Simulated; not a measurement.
# Bi2As2O8, a composed functional: a self-consistent calculation at fixed positions

Program: an electronic-structure code (development build), plane waves with its own PAW datasets. The cell is disordered. It was generated, and needn't be a real material.

## Input

Lengths are in Å, energies in eV and positions fractional. Keys for the starting density, mixing and convergence are left out.

```yaml
crystal:
  lattice:
    - [5.762443, 0.000115, -1.588332]
    - [-0.259046, 5.948669, -0.024232]
    - [-0.29189, -0.628839, 5.076332]
  atoms:
    - { symbol: Bi, position: [0.97651, 0.772751, 0.157978] }
    - { symbol: Bi, position: [0.150304, 0.300422, 0.345358] }
    - { symbol: As, position: [0.334861, 0.25237, 0.903833] }
    - { symbol: As, position: [0.718008, 0.409306, 0.630443] }
    - { symbol: O, position: [0.731111, 0.27805, 0.057024] }
    - { symbol: O, position: [0.653644, 0.974869, 0.8132] }
    - { symbol: O, position: [0.584463, 0.560468, 0.195556] }
    - { symbol: O, position: [0.952034, 0.062706, 0.714451] }
    - { symbol: O, position: [0.748277, 0.787453, 0.518639] }
    - { symbol: O, position: [0.421094, 0.68016, 0.500623] }
    - { symbol: O, position: [0.118609, 0.576107, 0.762358] }
    - { symbol: O, position: [0.32444, 0.855932, 0.799569] }
kpoints:
  mp_grid: { grid: [3, 3, 4], shift: [0.0, 0.0, 0.0] }
magnetization:
  spin_polarized: false
scf:
  occupations: { method: gaussian, width: 0.0135 }
  lower_state_search: "off"
hamiltonian:
  pseudopotentials: { kind: paw }
  xc: { exchange: b88, correlation: lyp }
basis:
  ecutwfc: 420
```

## Result

- Free energy: -39111.3787 eV per cell, -3259.2816 eV per atom (its zero depends on the PAW datasets)
- Energy extrapolated to zero smearing: -39111.3787 eV per cell
- Valence electrons: 108
- k-points at the start of the run: 19
- Spin: not polarised

Electrons near each atom are the smooth valence density's integral over a sphere (radii in Å: Bi 1.40, As 1.40, O 0.95). The spheres may overlap, only waves up to 11 Å⁻¹ are summed, and the values aren't ionic charges.

| Atom | Electrons |
|---|---|
| Bi 1 | 12.49 |
| Bi 2 | 12.74 |
| As 3 | 13.76 |
| As 4 | 13.47 |
| O 5 | 5.43 |
| O 6 | 5.27 |
| O 7 | 5.37 |
| O 8 | 5.38 |
| O 9 | 5.31 |
| O 10 | 5.32 |
| O 11 | 5.42 |
| O 12 | 5.27 |

Long-wave Fourier components of the smooth valence density, as its integral over the cell times exp(-iG·r), in electrons:

| h k l | d, Å | Re | Im |
|---|---|---|---|
| 0 1 0 | 5.887 | -11.4 | -7.08 |
| 1 0 0 | 5.646 | 3.11 | 2.07 |
| 0 0 1 | 4.806 | 0.68 | 11.7 |
| 1 0 -1 | 4.444 | 0.93 | 2.84 |
| 1 -1 0 | 4.261 | 11.7 | -5.92 |
| 0 1 -1 | 4.019 | 2.93 | -12.3 |
| 1 1 0 | 3.911 | -2.10 | 1.80 |
| 1 1 -1 | 3.666 | -4.52 | 12.9 |
| 0 1 1 | 3.484 | 13.9 | 0.39 |
| 1 -1 -1 | 3.438 | -2.23 | 0.69 |
| 1 0 1 | 3.183 | -2.73 | -15.4 |
| 1 -1 1 | 2.986 | -0.54 | -23.4 |
| 0 2 0 | 2.943 | -18.1 | 11.8 |
| 2 0 -1 | 2.878 | 11.7 | 21.9 |

This state isn't known to be the ground state.
